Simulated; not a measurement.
# Ni6C2, PBE +U: a self-consistent calculation at fixed positions

Program: an electronic-structure code (development build), plane waves with its own PAW datasets. The cell is a known structure type with other elements put in, then strained and with its atoms displaced. It was generated, and needn't be a real material.

## Input

Lengths are in Å, energies in eV and positions fractional. Keys for the starting density, mixing and convergence are left out.

```yaml
crystal:
  lattice:
    - [4.74093, 0.011001, 0.0048]
    - [0.009185, 3.948436, -0.008098]
    - [0.004216, -0.00852, 4.162563]
  atoms:
    - { symbol: Ni, position: [0.248555, 0.99744, 0.150276] }
    - { symbol: Ni, position: [0.752386, 0.99621, 0.172506] }
    - { symbol: Ni, position: [0.757544, 0.501477, 0.843965] }
    - { symbol: Ni, position: [0.256911, 0.496508, 0.846996] }
    - { symbol: Ni, position: [0.015555, 0.510551, 0.341787] }
    - { symbol: Ni, position: [0.502186, 0.004453, 0.657188] }
    - { symbol: C, position: [0.00136, 0.991077, 0.658722] }
    - { symbol: C, position: [0.505009, 0.498033, 0.353092] }
kpoints:
  mp_grid: { grid: [4, 5, 4], shift: [0.5, 0.5, 0.5] }
magnetization:
  spin_polarized: false
scf:
  occupations: { method: gaussian, width: 0.0319 }
  lower_state_search: "off"
hamiltonian:
  pseudopotentials: { kind: paw }
  xc: pbe
  hubbard:
    projectors: all-electron-ortho-atomic
    sites: [{ species: Ni, l: d, u_eff: 1.82 }]
basis:
  ecutwfc: 420
```

## Result

- Free energy: -35527.1975 eV per cell, -4440.8997 eV per atom (its zero depends on the PAW datasets)
- Energy extrapolated to zero smearing: -35527.1930 eV per cell
- Valence electrons: 116
- k-points at the start of the run: 40
- Spin: not polarised

Electrons near each atom are the smooth valence density's integral over a sphere (radii in Å: Ni 1.38, C 1.06). The spheres may overlap, only waves up to 11 Å⁻¹ are summed, and the values aren't ionic charges.

| Atom | Electrons |
|---|---|
| Ni 1 | 18.00 |
| Ni 2 | 17.95 |
| Ni 3 | 17.94 |
| Ni 4 | 18.00 |
| Ni 5 | 18.00 |
| Ni 6 | 17.98 |
| C 7 | 3.38 |
| C 8 | 3.38 |

Eigenvalues of the Hubbard occupation matrices (for one spin):

- Ni 1 3d: 0.85 0.88 0.88 0.90 0.93
- Ni 2 3d: 0.85 0.86 0.89 0.91 0.92
- Ni 3 3d: 0.86 0.86 0.89 0.91 0.91
- Ni 4 3d: 0.85 0.87 0.89 0.90 0.92
- Ni 5 3d: 0.83 0.89 0.89 0.90 0.92
- Ni 6 3d: 0.83 0.89 0.89 0.90 0.92

Long-wave Fourier components of the smooth valence density, as its integral over the cell times exp(-iG·r), in electrons:

| h k l | d, Å | Re | Im |
|---|---|---|---|
| 1 0 0 | 4.741 | 0.38 | -1.27 |
| 0 0 1 | 4.162 | 13.5 | -0.60 |
| 0 1 0 | 3.948 | 0.02 | 1.12 |
| 1 0 1 | 3.131 | 0.10 | -20.9 |
| 1 0 -1 | 3.125 | 0.79 | 18.4 |
| 1 1 0 | 3.041 | -23.0 | 2.91 |
| 1 -1 0 | 3.027 | -22.1 | -0.04 |
| 0 1 -1 | 2.870 | -2.49 | 18.7 |
| 0 1 1 | 2.859 | 0.57 | -19.0 |
| 1 1 -1 | 2.458 | 9.03 | -2.11 |
| 1 -1 1 | 2.453 | 13.3 | -1.25 |
| 1 1 1 | 2.453 | 13.4 | -3.17 |
| 1 -1 -1 | 2.443 | 10.2 | -1.30 |
| 2 0 0 | 2.370 | -20.8 | -0.48 |

This state isn't known to be the ground state.
